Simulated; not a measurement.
# CuCl2Ca2O2, r2SCAN +U: a self-consistent calculation at fixed positions

Program: an electronic-structure code (development build), plane waves with its own PAW datasets. The cell is strained, with displaced atoms. It was generated, and needn't be a real material.

## Input

Lengths are in Å, energies in eV and positions fractional. Keys for the starting density, mixing and convergence are left out.

```yaml
crystal:
  lattice:
    - [0.007183, 3.954876, -0.033388]
    - [3.959194, 0.007183, 0.020387]
    - [1.943573, 2.045906, -7.660718]
  atoms:
    - { symbol: Cu, position: [0.424964, 0.568036, 0.978023], spin: 1.0 }
    - { symbol: Cl, position: [0.307001, 0.356619, 0.382713] }
    - { symbol: Cl, position: [0.697959, 0.722693, 0.615443] }
    - { symbol: Ca, position: [0.105199, 0.068717, 0.799162] }
    - { symbol: Ca, position: [0.908304, 0.909651, 0.248257] }
    - { symbol: O, position: [0.481075, 0.991441, 0.032488] }
    - { symbol: O, position: [0.964194, 0.555395, 0.980223] }
kpoints:
  mp_grid: { grid: [5, 5, 3], shift: [0.0, 0.0, 0.0] }
magnetization:
  spin_polarized: true
scf:
  occupations: { method: fermi_dirac }
hamiltonian:
  pseudopotentials: { kind: paw }
  xc: r2scan
  hubbard:
    projectors: all-electron-ortho-atomic
    sites: [{ species: Cu, l: d, u_eff: 2.37 }]
basis:
  ecutwfc: 500
```

## Result

- Free energy: -13587.9606 eV per cell, -1941.1372 eV per atom (its zero depends on the PAW datasets)
- Energy extrapolated to zero smearing: -13587.9486 eV per cell
- Valence electrons: 65
- k-points at the start of the run: 38
- Spin: collinear
- Total spin moment of the cell: about 0.9 μB

Electrons near each atom are the smooth valence density's integral over a sphere (radii in Å: Cu 1.40, Cl 1.28, Ca 1.40, O 0.95). The spheres may overlap, only waves up to 11 Å⁻¹ are summed, and the values aren't ionic charges. The spin moments are the program's own, from other spheres that don't overlap.

| Atom | Electrons | Spin moment, μB |
|---|---|---|
| Cu 1 | 19.09 | 0.54 |
| Cl 2 | 6.27 | 0.00 |
| Cl 3 | 6.27 | 0.00 |
| Ca 4 | 8.49 | 0.00 |
| Ca 5 | 8.34 | 0.00 |
| O 6 | 5.64 | 0.17 |
| O 7 | 5.71 | 0.12 |

Eigenvalues of the Hubbard occupation matrices (spin up; spin down):

- Cu 1 3d: 0.97 0.98 0.99 1.00 1.00; 0.47 0.97 0.99 1.00 1.00

Long-wave Fourier components of the smooth valence density, as the integral over the cell of the density times exp(-iG·r), in electrons:

| h k l | d, Å | Re | Im |
|---|---|---|---|
| 0 0 1 | 7.653 | 22.7 | 1.55 |
| 1 0 1 | 3.845 | -7.61 | -8.58 |
| 0 1 0 | 3.842 | -6.11 | 10.4 |
| 0 0 2 | 3.826 | 14.0 | 7.27 |
| 0 1 1 | 3.823 | -9.74 | 4.93 |
| 1 0 0 | 3.813 | -6.47 | -7.12 |
| 1 0 2 | 3.151 | -10.7 | -4.23 |
| 0 1 -1 | 3.144 | -9.09 | 8.66 |
| 0 1 2 | 3.112 | -16.1 | 1.29 |
| 1 0 -1 | 3.100 | -12.1 | -6.57 |
| 1 1 1 | 2.803 | 21.3 | -0.20 |
| 1 -1 0 | 2.793 | 17.3 | 8.66 |
| 1 -1 1 | 2.640 | -1.57 | 7.97 |
| 1 1 2 | 2.636 | -0.72 | 6.21 |

This state isn't known to be the ground state.
